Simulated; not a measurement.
# Rh2P, PBE: a self-consistent calculation at fixed positions

Program: an electronic-structure code (development build), plane waves with its own PAW datasets. The cell is strained, with displaced atoms. It was generated, and needn't be a real material.

## Input

Lengths are in Å, energies in eV and positions fractional. Keys for the starting density, mixing and convergence are left out.

```yaml
crystal:
  lattice:
    - [-0.010442, 2.635987, 2.670742]
    - [2.663969, -0.016057, 2.676358]
    - [2.670769, 2.648403, -0.022858]
  atoms:
    - { symbol: Rh, position: [0.232382, 0.236868, 0.264228] }
    - { symbol: Rh, position: [0.708988, 0.773886, 0.744281] }
    - { symbol: P, position: [0.967858, 0.994383, 0.991209] }
kpoints:
  mp_grid: { grid: [6, 6, 6], shift: [0.0, 0.5, 0.0] }
magnetization:
  spin_polarized: false
scf:
  occupations: { method: fermi_dirac, width: 0.0167 }
  lower_state_search: "off"
hamiltonian:
  pseudopotentials: { kind: paw }
  xc: pbe
basis:
  ecutwfc: 420
```

## Result

- Free energy: -13563.1164 eV per cell, -4521.0388 eV per atom (its zero depends on the PAW datasets)
- Energy extrapolated to zero smearing: -13563.1161 eV per cell
- Valence electrons: 39
- k-points at the start of the run: 108
- Spin: not polarised

Electrons near each atom are the smooth valence density's integral over a sphere (radii in Å: Rh 1.40, P 1.39). The spheres may overlap, only waves up to 11 Å⁻¹ are summed, and the values aren't ionic charges.

| Atom | Electrons |
|---|---|
| Rh 1 | 16.96 |
| Rh 2 | 16.97 |
| P 3 | 6.04 |

Long-wave Fourier components of the smooth valence density, as the integral over the cell of the density times exp(-iG·r), in electrons:

| h k l | d, Å | Re | Im |
|---|---|---|---|
| 0 0 1 | 3.098 | 0.49 | 0.14 |
| 0 1 0 | 3.088 | 4.42 | -0.02 |
| 1 0 0 | 3.079 | 0.22 | 0.08 |
| 1 1 1 | 3.063 | 2.18 | 0.58 |
| 1 1 0 | 2.685 | -17.8 | -2.57 |
| 0 1 1 | 2.672 | -17.9 | 1.31 |
| 1 0 1 | 2.650 | -17.4 | -2.62 |
| 1 0 -1 | 1.900 | 12.2 | 2.59 |
| 0 1 -1 | 1.896 | 12.2 | -0.09 |
| 1 2 1 | 1.888 | 12.2 | 1.15 |
| 1 -1 0 | 1.883 | 11.7 | 2.59 |
| 1 1 2 | 1.881 | 12.1 | 1.22 |
| 2 1 1 | 1.876 | 11.5 | 3.70 |
| 1 1 -1 | 1.624 | 0.74 | 0.14 |

This state isn't known to be the ground state.
